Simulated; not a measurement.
# Cu2Rh2Se4, PBE: a self-consistent calculation at fixed positions

Program: an electronic-structure code (development build), plane waves with its own PAW datasets. The cell is a known structure type with other elements put in, then strained and with its atoms displaced. It was generated, and needn't be a real material.

## Input

Lengths are in Å, energies in eV and positions fractional. Keys for the starting density, mixing and convergence are left out.

```yaml
crystal:
  lattice:
    - [0.03092, 5.319312, -0.074261]
    - [5.772206, 0.03092, 0.122193]
    - [2.779082, 2.749551, -5.423944]
  atoms:
    - { symbol: Cu, position: [0.033176, 0.037114, 0.966292] }
    - { symbol: Cu, position: [0.734104, 0.261798, 0.474397] }
    - { symbol: Rh, position: [0.546693, 0.467812, 0.977367] }
    - { symbol: Rh, position: [0.256201, 0.744541, 0.561118] }
    - { symbol: Se, position: [0.428909, 0.340082, 0.739985] }
    - { symbol: Se, position: [0.655167, 0.161618, 0.241093] }
    - { symbol: Se, position: [0.829329, 0.865609, 0.743485] }
    - { symbol: Se, position: [0.118965, 0.625268, 0.250184] }
kpoints:
  mp_grid: { grid: [4, 4, 4], shift: [0.5, 0.5, 0.5] }
magnetization:
  spin_polarized: true
  magnetic_field: 150.6
scf:
  occupations: { method: gaussian, width: 0.0143 }
hamiltonian:
  pseudopotentials: { kind: paw }
  xc: pbe
basis:
  ecutwfc: 420
```

## Result

- Free energy: -47931.0155 eV per cell, -5991.3769 eV per atom (its zero depends on the PAW datasets)
- Energy extrapolated to zero smearing: -47931.0152 eV per cell
- Valence electrons: 136
- k-points at the start of the run: 32
- Spin: collinear
- Total spin moment of the cell: about 0.1 μB

Electrons near each atom are the smooth valence density's integral over a sphere (radii in Å: Cu 1.40, Rh 1.40, Se 1.40). The spheres may overlap, only waves up to 11 Å⁻¹ are summed, and the values aren't ionic charges. The spin moments are the program's own, from other spheres that don't overlap.

| Atom | Electrons | Spin moment, μB |
|---|---|---|
| Cu 1 | 18.55 | 0.01 |
| Cu 2 | 19.39 | 0.00 |
| Rh 3 | 16.56 | 0.02 |
| Rh 4 | 16.10 | 0.04 |
| Se 5 | 15.63 | 0.00 |
| Se 6 | 15.56 | 0.00 |
| Se 7 | 15.26 | 0.00 |
| Se 8 | 14.91 | 0.01 |

Long-wave Fourier components of the smooth valence density, as its integral over the cell times exp(-iG·r), in electrons:

| h k l | d, Å | Re | Im |
|---|---|---|---|
| 0 0 1 | 5.442 | 0.06 | 8.32 |
| 0 1 0 | 5.191 | 0.16 | -12.9 |
| 0 1 1 | 5.006 | -2.71 | 2.34 |
| 1 0 1 | 4.832 | 9.17 | -8.92 |
| 1 0 0 | 4.726 | -2.37 | 11.3 |
| 1 1 1 | 3.933 | 0.93 | -9.22 |
| 1 -1 0 | 3.886 | -3.51 | -12.3 |
| 1 -1 1 | 3.240 | 50.4 | 43.1 |
| 1 1 0 | 3.202 | 52.5 | 36.3 |
| 1 1 2 | 3.174 | 49.5 | -44.1 |
| 0 1 -1 | 3.134 | 11.2 | -6.39 |
| 1 -1 -1 | 3.090 | 44.3 | -47.5 |
| 1 0 2 | 3.037 | -6.37 | 4.15 |
| 0 1 2 | 3.012 | 14.7 | -6.46 |

This state isn't known to be the ground state.
